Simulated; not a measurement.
# N6La3Zr, a composed functional: a self-consistent calculation at fixed positions

Program: an electronic-structure code (development build), plane waves with its own PAW datasets. The cell is a crystal's, with a point defect. It was generated, and needn't be a real material.

## Input

Lengths are in Å, energies in eV and positions fractional. Keys for the starting density, mixing and convergence are left out.

```yaml
crystal:
  lattice:
    - [0.013985, 4.019166, -0.034958]
    - [4.067107, 0.013985, 0.020237]
    - [1.988166, 2.107059, -10.502613]
  atoms:
    - { symbol: "N", position: [0.932395, 0.483463, 0.172711] }
    - { symbol: "N", position: [0.389584, 0.877988, 0.168998] }
    - { symbol: "N", position: [0.058559, 0.668875, 0.847667] }
    - { symbol: "N", position: [0.512369, 0.110852, 0.845952] }
    - { symbol: La, position: [0.026751, 0.015085, 0.006534] }
    - { symbol: Zr, position: [0.583419, 0.581828, 0.813192] }
    - { symbol: "N", position: [0.289003, 0.297573, 0.397291] }
    - { symbol: "N", position: [0.665419, 0.683012, 0.60357] }
    - { symbol: La, position: [0.839775, 0.746784, 0.356609] }
    - { symbol: La, position: [0.214398, 0.150662, 0.628209] }
kpoints:
  mp_grid: { grid: [5, 5, 2], shift: [0.5, 0.5, 0.5] }
magnetization:
  spin_polarized: false
scf:
  occupations: { method: fermi_dirac }
  lower_state_search: "off"
hamiltonian:
  pseudopotentials: { kind: paw }
  xc: { exchange: r2scan, correlation: pbesol }
total_charge: -1
basis:
  ecutwfc: 500
```

## Result

- Free energy: -25337.8483 eV per cell, -2533.7848 eV per atom (its zero depends on the PAW datasets)
- Energy extrapolated to zero smearing: -25337.7604 eV per cell
- Valence electrons: 76
- k-points at the start of the run: 25
- Spin: not polarised

Electrons near each atom are the smooth valence density's integral over a sphere (radii in Å: N 1.02, La 1.40, Zr 1.40). The spheres may overlap, only waves up to 11 Å⁻¹ are summed, and the values aren't ionic charges.

| Atom | Electrons |
|---|---|
| N 1 | 4.50 |
| N 2 | 4.47 |
| N 3 | 5.03 |
| N 4 | 5.11 |
| La 5 | 8.37 |
| Zr 6 | 10.84 |
| N 7 | 4.61 |
| N 8 | 4.80 |
| La 9 | 8.20 |
| La 10 | 8.22 |

Long-wave Fourier components of the smooth valence density, as its integral over the cell times exp(-iG·r), in electrons:

| h k l | d, Å | Re | Im |
|---|---|---|---|
| 0 0 1 | 10.494 | 3.63 | 8.72 |
| 0 0 2 | 5.247 | -6.57 | 6.82 |
| 0 1 0 | 4.000 | -0.34 | 7.67 |
| 0 1 1 | 3.985 | 4.75 | 0.29 |
| 1 0 1 | 3.960 | 3.03 | -8.86 |
| 1 0 0 | 3.934 | 0.78 | -0.46 |
| 0 1 -1 | 3.531 | 2.68 | 4.29 |
| 1 0 2 | 3.511 | 3.19 | -6.16 |
| 0 1 2 | 3.501 | 5.48 | -10.9 |
| 0 0 3 | 3.498 | -5.51 | 0.59 |
| 1 0 -1 | 3.459 | 3.33 | 8.83 |
| 0 1 -2 | 2.936 | 8.76 | -0.20 |
| 1 0 3 | 2.928 | 9.00 | -1.01 |
| 0 1 3 | 2.906 | 7.50 | -2.02 |

This state isn't known to be the ground state.
